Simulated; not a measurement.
# Se8Cu4Ce4, PBE: a self-consistent calculation at fixed positions

Program: an electronic-structure code (development build), plane waves with its own PAW datasets. The cell matches entry 1532580 of the Crystallography Open Database, at 0.996 times its volume per atom.

## Input

Lengths are in Å, energies in eV and positions fractional. Keys for the starting density, mixing and convergence are left out.

```yaml
crystal:
  lattice:
    - [6.753738, 0.0, 0.0]
    - [0.0, 7.520786, 0.0]
    - [-0.920567, 0.0, 7.095719]
  atoms:
    - { symbol: Se, position: [0.58427, 0.27451, 0.0001] }
    - { symbol: Se, position: [0.41573, 0.77451, 0.4999] }
    - { symbol: Se, position: [0.41573, 0.72549, 0.9999] }
    - { symbol: Se, position: [0.58427, 0.22549, 0.5001] }
    - { symbol: Se, position: [0.09708, 0.38993, 0.27863] }
    - { symbol: Se, position: [0.90292, 0.88993, 0.22137] }
    - { symbol: Se, position: [0.90292, 0.61007, 0.72137] }
    - { symbol: Se, position: [0.09708, 0.11007, 0.77863] }
    - { symbol: Cu, position: [0.0717, 0.6618, 0.0515] }
    - { symbol: Cu, position: [0.9283, 0.1618, 0.4485] }
    - { symbol: Cu, position: [0.9283, 0.3382, 0.9485] }
    - { symbol: Cu, position: [0.0717, 0.8382, 0.5515] }
    - { symbol: Ce, position: [0.30802, 0.04914, 0.1993] }
    - { symbol: Ce, position: [0.69198, 0.54914, 0.3007] }
    - { symbol: Ce, position: [0.69198, 0.95086, 0.8007] }
    - { symbol: Ce, position: [0.30802, 0.45086, 0.6993] }
kpoints:
  mp_grid: { grid: [3, 3, 3], shift: [0.5, 0.5, 0.5] }
magnetization:
  spin_polarized: false
scf:
  occupations: { method: fermi_dirac, width: 0.0272 }
  lower_state_search: "off"
hamiltonian:
  pseudopotentials: { kind: paw }
  xc: pbe
basis:
  ecutwfc: 420
```

## Result

- Free energy: -96574.3059 eV per cell, -6035.8941 eV per atom (its zero depends on the PAW datasets)
- Energy extrapolated to zero smearing: -96574.2085 eV per cell
- Valence electrons: 252
- k-points at the start of the run: 10
- Spin: not polarised

Electrons near each atom are the smooth valence density's integral over a sphere (radii in Å: Se 1.40, Cu 1.40, Ce 1.40). The spheres may overlap, only waves up to 11 Å⁻¹ are summed, and the values aren't ionic charges.

| Atom | Electrons |
|---|---|
| Se 1 | 15.17 |
| Se 2 | 15.17 |
| Se 3 | 15.17 |
| Se 4 | 15.17 |
| Se 5 | 15.14 |
| Se 6 | 15.14 |
| Se 7 | 15.14 |
| Se 8 | 15.14 |
| Cu 9 | 18.55 |
| Cu 10 | 18.55 |
| Cu 11 | 18.55 |
| Cu 12 | 18.55 |
| Ce 13 | 9.29 |
| Ce 14 | 9.29 |
| Ce 15 | 9.29 |
| Ce 16 | 9.29 |

Long-wave Fourier components of the smooth valence density, as its integral over the cell times exp(-iG·r), in electrons:

| h k l | d, Å | Re | Im |
|---|---|---|---|
| 1 0 0 | 6.698 | 48.0 | 0.00 |
| 0 1 1 | 5.161 | -25.2 | 0.00 |
| 0 1 -1 | 5.161 | -25.2 | 0.00 |
| 1 1 0 | 5.002 | 23.5 | 0.00 |
| 1 -1 0 | 5.002 | -23.5 | 0.00 |
| 1 1 -1 | 4.287 | -23.0 | 0.00 |
| 1 -1 -1 | 4.287 | -23.0 | 0.00 |
| 1 1 1 | 3.915 | -14.9 | 0.00 |
| 1 -1 1 | 3.915 | -14.9 | 0.00 |
| 0 2 0 | 3.760 | -46.1 | 0.00 |
| 0 0 2 | 3.548 | 34.0 | 0.00 |
| 2 0 0 | 3.349 | 60.7 | 0.00 |
| 0 2 1 | 3.323 | 15.8 | 0.00 |
| 0 2 -1 | 3.323 | -15.8 | 0.00 |

This state isn't known to be the ground state.
